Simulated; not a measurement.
# Ge4Rb4Pt4, PBE with spin-orbit coupling: a self-consistent calculation at fixed positions

Program: an electronic-structure code (development build), plane waves with its own PAW datasets. The cell is a known structure type with other elements put in, at an estimated volume. It was generated, and needn't be a real material.

## Input

Lengths are in Å, energies in eV and positions fractional. Keys for the starting density, mixing and convergence are left out.

```yaml
crystal:
  lattice:
    - [7.601187, 0.0, 0.0]
    - [0.0, 4.711255, 0.0]
    - [0.0, 0.0, 8.219914]
  atoms:
    - { symbol: Ge, position: [0.31, 0.25, 0.414] }
    - { symbol: Ge, position: [0.19, 0.75, 0.914] }
    - { symbol: Ge, position: [0.81, 0.25, 0.086] }
    - { symbol: Ge, position: [0.69, 0.75, 0.586] }
    - { symbol: Rb, position: [0.992, 0.25, 0.7] }
    - { symbol: Rb, position: [0.508, 0.75, 0.2] }
    - { symbol: Rb, position: [0.492, 0.25, 0.8] }
    - { symbol: Rb, position: [0.008, 0.75, 0.3] }
    - { symbol: Pt, position: [0.207, 0.25, 0.098] }
    - { symbol: Pt, position: [0.293, 0.75, 0.598] }
    - { symbol: Pt, position: [0.707, 0.25, 0.402] }
    - { symbol: Pt, position: [0.793, 0.75, 0.902] }
kpoints:
  mp_grid: { grid: [3, 4, 3], shift: [0.5, 0.5, 0.0] }
magnetization:
  noncollinear: true
  spin_orbit: true
scf:
  occupations: { method: fermi_dirac }
hamiltonian:
  pseudopotentials: { kind: paw_fr }
  xc: pbe
basis:
  ecutwfc: 420
```

## Result

- Free energy: -80481.4328 eV per cell, -6706.7861 eV per atom (its zero depends on the PAW datasets)
- Energy extrapolated to zero smearing: -80481.2761 eV per cell
- Valence electrons: 164
- k-points at the start of the run: 8
- Spin: spinor wavefunctions, with every site's spin moment under 0.01 μB

Electrons near each atom are the smooth valence density's integral over a sphere (radii in Å: Ge 1.40, Rb 1.40, Pt 1.40). The spheres may overlap, only waves up to 11 Å⁻¹ are summed, and the values aren't ionic charges.

| Atom | Electrons |
|---|---|
| Ge 1 | 12.66 |
| Ge 2 | 12.66 |
| Ge 3 | 12.66 |
| Ge 4 | 12.66 |
| Rb 5 | 7.52 |
| Rb 6 | 7.52 |
| Rb 7 | 7.52 |
| Rb 8 | 7.52 |
| Pt 9 | 16.82 |
| Pt 10 | 16.82 |
| Pt 11 | 16.82 |
| Pt 12 | 16.82 |

Long-wave Fourier components of the smooth valence density, as its integral over the cell times exp(-iG·r), in electrons:

| h k l | d, Å | Re | Im |
|---|---|---|---|
| 1 0 1 | 5.581 | 20.5 | 0.00 |
| 1 0 -1 | 5.581 | 20.5 | 0.00 |
| 0 0 2 | 4.110 | 20.6 | 0.00 |
| 0 1 1 | 4.088 | -32.7 | 0.00 |
| 0 1 -1 | 4.088 | 32.7 | 0.00 |
| 2 0 0 | 3.801 | -55.1 | 0.00 |
| 1 0 2 | 3.615 | -10.7 | 0.00 |
| 1 0 -2 | 3.615 | 10.7 | 0.00 |
| 1 1 1 | 3.600 | -6.28 | 0.00 |
| 1 1 -1 | 3.600 | -6.28 | 0.00 |
| 1 -1 1 | 3.600 | 6.28 | 0.00 |
| 1 -1 -1 | 3.600 | 6.28 | 0.00 |
| 2 0 1 | 3.450 | -1.80 | 0.00 |
| 2 0 -1 | 3.450 | 1.80 | 0.00 |

This state isn't known to be the ground state.
